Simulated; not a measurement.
# Ru4Sb4, PBE: a self-consistent calculation at fixed positions

Program: an electronic-structure code (development build), plane waves with its own PAW datasets. The cell is a known structure type with other elements put in, then strained and with its atoms displaced. It was generated, and needn't be a real material.

## Input

Lengths are in Å, energies in eV and positions fractional. Keys for the starting density, mixing and convergence are left out.

```yaml
crystal:
  lattice:
    - [5.965806, -0.128876, -0.03285]
    - [-0.083347, 3.893932, 0.02887]
    - [-0.034788, 0.047275, 6.493189]
  atoms:
    - { symbol: Ru, position: [0.988964, 0.245054, 0.194249] }
    - { symbol: Ru, position: [0.497795, 0.759956, 0.707052] }
    - { symbol: Ru, position: [0.513357, 0.196273, 0.305431] }
    - { symbol: Ru, position: [0.971071, 0.775807, 0.81632] }
    - { symbol: Sb, position: [0.205568, 0.255485, 0.591103] }
    - { symbol: Sb, position: [0.297244, 0.736646, 0.112575] }
    - { symbol: Sb, position: [0.683913, 0.268502, 0.898152] }
    - { symbol: Sb, position: [0.81128, 0.755384, 0.38471] }
kpoints:
  mp_grid: { grid: [3, 5, 3], shift: [0.5, 0.0, 0.5] }
magnetization:
  spin_polarized: false
scf:
  occupations: { method: fermi_dirac }
  lower_state_search: "off"
hamiltonian:
  pseudopotentials: { kind: paw }
  xc: pbe
basis:
  ecutwfc: 420
```

## Result

- Free energy: -49452.6000 eV per cell, -6181.5750 eV per atom (its zero depends on the PAW datasets)
- Energy extrapolated to zero smearing: -49452.4581 eV per cell
- Valence electrons: 124
- k-points at the start of the run: 23
- Spin: not polarised

Electrons near each atom are the smooth valence density's integral over a sphere (radii in Å: Ru 1.40, Sb 1.40). The spheres may overlap, only waves up to 11 Å⁻¹ are summed, and the values aren't ionic charges.

| Atom | Electrons |
|---|---|
| Ru 1 | 15.37 |
| Ru 2 | 15.27 |
| Ru 3 | 15.32 |
| Ru 4 | 15.15 |
| Sb 5 | 13.22 |
| Sb 6 | 13.28 |
| Sb 7 | 13.41 |
| Sb 8 | 13.36 |

Long-wave Fourier components of the smooth valence density, as its integral over the cell times exp(-iG·r), in electrons:

| h k l | d, Å | Re | Im |
|---|---|---|---|
| 0 0 1 | 6.492 | 1.65 | -2.28 |
| 1 0 0 | 5.961 | -0.80 | 3.52 |
| 1 0 -1 | 4.414 | 5.32 | 4.81 |
| 1 0 1 | 4.369 | 4.35 | -0.26 |
| 0 1 0 | 3.891 | 4.81 | 0.50 |
| 0 1 1 | 3.359 | -17.7 | -0.28 |
| 1 -1 0 | 3.324 | -1.05 | -0.09 |
| 0 1 -1 | 3.317 | 13.5 | 3.66 |
| 0 0 2 | 3.246 | -22.6 | 2.84 |
| 1 1 0 | 3.196 | -1.81 | 2.02 |
| 1 -1 -1 | 2.981 | -23.9 | -7.25 |
| 2 0 0 | 2.981 | 10.7 | 3.37 |
| 1 -1 1 | 2.938 | -21.4 | 5.10 |
| 1 1 1 | 2.875 | 27.8 | 0.67 |

This state isn't known to be the ground state.
